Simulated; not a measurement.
# BaAlCaH, a composed functional: a self-consistent calculation at fixed positions

Program: an electronic-structure code (development build), plane waves with its own PAW datasets. The cell is a known structure type with other elements put in, then strained and with its atoms displaced. It was generated, and needn't be a real material.

## Input

Lengths are in Å, energies in eV and positions fractional. Keys for the starting density, mixing and convergence are left out.

```yaml
crystal:
  lattice:
    - [2.332904, 4.017229, -0.030942]
    - [-2.34701, 4.025372, 0.006173]
    - [-0.044557, -0.017168, 5.505266]
  atoms:
    - { symbol: Ba, position: [0.994827, 0.024511, 0.018413] }
    - { symbol: Al, position: [0.621865, 0.664792, 0.515012] }
    - { symbol: Ca, position: [0.314134, 0.328823, 0.448039] }
    - { symbol: H, position: [0.731959, 0.607966, 0.899708] }
kpoints:
  mp_grid: { grid: [5, 5, 3], shift: [0.0, 0.0, 0.0] }
magnetization:
  spin_polarized: false
scf:
  occupations: { method: tetrahedron }
  lower_state_search: "off"
hamiltonian:
  pseudopotentials: { kind: paw }
  xc: { exchange: r2scan, correlation: pbe }
basis:
  ecutwfc: 500
```

## Result

- Free energy: -8340.5435 eV per cell, -2085.1359 eV per atom (its zero depends on the PAW datasets)
- Valence electrons: 24
- k-points at the start of the run: 38
- Spin: not polarised

Electrons near each atom are the smooth valence density's integral over a sphere (radii in Å: Ba 1.40, Al 1.40, Ca 1.40, H 0.66). The spheres may overlap, only waves up to 11 Å⁻¹ are summed, and the values aren't ionic charges.

| Atom | Electrons |
|---|---|
| Ba 1 | 7.39 |
| Al 2 | 2.07 |
| Ca 3 | 8.60 |
| H 4 | 0.59 |

Long-wave Fourier components of the smooth valence density, as its integral over the cell times exp(-iG·r), in electrons:

| h k l | d, Å | Re | Im |
|---|---|---|---|
| 0 0 1 | 5.505 | -2.13 | -2.63 |
| 0 1 0 | 4.051 | 0.67 | -5.12 |
| 1 0 0 | 4.038 | 1.62 | -4.30 |
| 1 1 0 | 4.021 | 0.30 | 2.65 |
| 1 0 -1 | 3.283 | 8.72 | 5.33 |
| 0 1 1 | 3.280 | 4.30 | 4.30 |
| 1 1 -1 | 3.257 | 5.24 | -5.30 |
| 0 1 -1 | 3.246 | 8.30 | 4.12 |
| 1 1 1 | 3.237 | 8.85 | -4.17 |
| 1 0 1 | 3.230 | 4.31 | 5.71 |
| 0 0 2 | 2.752 | 7.65 | 3.29 |
| 1 -1 0 | 2.340 | 6.51 | 0.31 |
| 1 2 0 | 2.330 | 6.54 | 0.42 |
| 2 1 0 | 2.323 | 6.46 | 0.71 |

This state isn't known to be the ground state.
